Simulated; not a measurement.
# Sc2Pd2B2, a composed functional: a self-consistent calculation at fixed positions

Program: an electronic-structure code (development build), plane waves with its own PAW datasets. The cell is a known structure type with other elements put in, at an estimated volume. It was generated, and needn't be a real material.

## Input

Lengths are in Å, energies in eV and positions fractional. Keys for the starting density, mixing and convergence are left out.

```yaml
crystal:
  lattice:
    - [3.885983, 0.0, 0.0]
    - [-1.942992, 3.365361, 0.0]
    - [0.0, 0.0, 6.276435]
  atoms:
    - { symbol: Sc, position: [0.0, 0.0, 0.5] }
    - { symbol: Pd, position: [0.6667, 0.3333, 0.2158] }
    - { symbol: Pd, position: [0.6666, 0.3333, 0.7842] }
    - { symbol: Sc, position: [0.0, 0.0, 0.0] }
    - { symbol: B, position: [0.3333, 0.6667, 0.297] }
    - { symbol: B, position: [0.3334, 0.6667, 0.703] }
kpoints:
  mp_grid: { grid: [5, 5, 3], shift: [0.0, 0.0, 0.0] }
magnetization:
  spin_polarized: false
scf:
  occupations: { method: cold, width: 0.0205 }
  lower_state_search: "off"
hamiltonian:
  pseudopotentials: { kind: paw }
  xc: { exchange: r2scan, correlation: pbesol }
basis:
  ecutwfc: 500
```

## Result

- Free energy: -18592.5324 eV per cell, -3098.7554 eV per atom (its zero depends on the PAW datasets)
- Energy extrapolated to zero smearing: -18592.5322 eV per cell
- Valence electrons: 64
- k-points at the start of the run: 24
- Spin: not polarised

Electrons near each atom are the smooth valence density's integral over a sphere (radii in Å: Sc 1.40, Pd 1.40, B 1.15). The spheres may overlap, only waves up to 11 Å⁻¹ are summed, and the values aren't ionic charges.

| Atom | Electrons |
|---|---|
| Sc 1 | 9.67 |
| Pd 2 | 17.72 |
| Pd 3 | 17.72 |
| Sc 4 | 9.78 |
| B 5 | 2.67 |
| B 6 | 2.67 |

Long-wave Fourier components of the smooth valence density, as its integral over the cell times exp(-iG·r), in electrons:

| h k l | d, Å | Re | Im |
|---|---|---|---|
| 0 0 1 | 6.276 | 5.40 | 0.00 |
| 0 1 0 | 3.365 | -0.47 | -19.1 |
| 1 0 0 | 3.365 | -0.48 | 19.1 |
| 1 -1 0 | 3.365 | -0.48 | -19.1 |
| 0 0 2 | 3.138 | -11.4 | 0.00 |
| 0 1 1 | 2.966 | -2.07 | -4.99 |
| 0 1 -1 | 2.966 | -2.07 | -4.99 |
| 1 0 1 | 2.966 | -2.06 | 4.98 |
| 1 0 -1 | 2.966 | -2.07 | 4.99 |
| 1 -1 1 | 2.966 | -2.06 | -4.98 |
| 1 -1 -1 | 2.966 | -2.07 | -4.99 |
| 0 1 2 | 2.295 | 18.4 | 13.0 |
| 0 1 -2 | 2.295 | 18.4 | 13.0 |
| 1 0 2 | 2.295 | 18.4 | -13.0 |

This state isn't known to be the ground state.
